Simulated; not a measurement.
# H4Hf2, r2SCAN: a self-consistent calculation at fixed positions

Program: an electronic-structure code (development build), plane waves with its own PAW datasets. The cell is strained, with displaced atoms. It was generated, and needn't be a real material.

## Input

Lengths are in Å, energies in eV and positions fractional. Keys for the starting density, mixing and convergence are left out.

```yaml
crystal:
  lattice:
    - [0.000957, 3.428718, 4.299774]
    - [1.715566, -1.714227, 2.150164]
    - [1.713708, 1.713776, -2.149041]
  atoms:
    - { symbol: H, position: [0.361631, 0.913879, 0.182115] }
    - { symbol: H, position: [0.8843, 0.385739, 0.601271] }
    - { symbol: H, position: [0.133816, 0.66841, 0.410493] }
    - { symbol: H, position: [0.579081, 0.008197, 0.83128] }
    - { symbol: Hf, position: [0.967766, 0.913463, 0.018433] }
    - { symbol: Hf, position: [0.523414, 0.475238, 0.494403] }
kpoints:
  mp_grid: { grid: [4, 6, 6], shift: [0.0, 0.0, 0.0] }
magnetization:
  spin_polarized: false
scf:
  occupations: { method: fermi_dirac }
  lower_state_search: "off"
hamiltonian:
  pseudopotentials: { kind: paw }
  xc: r2scan
basis:
  ecutwfc: 500
```

## Result

- Free energy: -31531.2802 eV per cell, -5255.2134 eV per atom (its zero depends on the PAW datasets)
- Energy extrapolated to zero smearing: -31531.2578 eV per cell
- Valence electrons: 56
- k-points at the start of the run: 76
- Spin: not polarised

Electrons near each atom are the smooth valence density's integral over a sphere (radii in Å: H 0.66, Hf 1.40). The spheres may overlap, only waves up to 11 Å⁻¹ are summed, and the values aren't ionic charges.

| Atom | Electrons |
|---|---|
| H 1 | 0.73 |
| H 2 | 0.84 |
| H 3 | 0.76 |
| H 4 | 0.84 |
| Hf 5 | 24.32 |
| Hf 6 | 24.36 |

Long-wave Fourier components of the smooth valence density, as its integral over the cell times exp(-iG·r), in electrons:

| h k l | d, Å | Re | Im |
|---|---|---|---|
| 1 0 0 | 5.362 | -0.32 | 7.54 |
| 0 1 0 | 2.890 | -1.83 | 6.68 |
| 0 0 1 | 2.888 | -0.62 | -2.56 |
| 1 1 0 | 2.682 | 27.2 | 10.7 |
| 2 0 0 | 2.681 | 30.3 | 1.74 |
| 0 1 -1 | 2.680 | 28.9 | 11.8 |
| 1 0 -1 | 2.680 | 31.0 | 2.17 |
| 1 1 -1 | 2.644 | -5.86 | 13.0 |
| 1 -1 0 | 2.425 | 25.8 | -9.47 |
| 1 0 1 | 2.424 | 27.2 | -0.41 |
| 1 -1 1 | 2.209 | -0.89 | -2.17 |
| 2 1 -1 | 2.150 | 17.6 | 8.94 |
| 2 1 0 | 2.095 | -4.44 | 11.9 |
| 2 0 -1 | 2.094 | -1.19 | 10.1 |

This state isn't known to be the ground state.
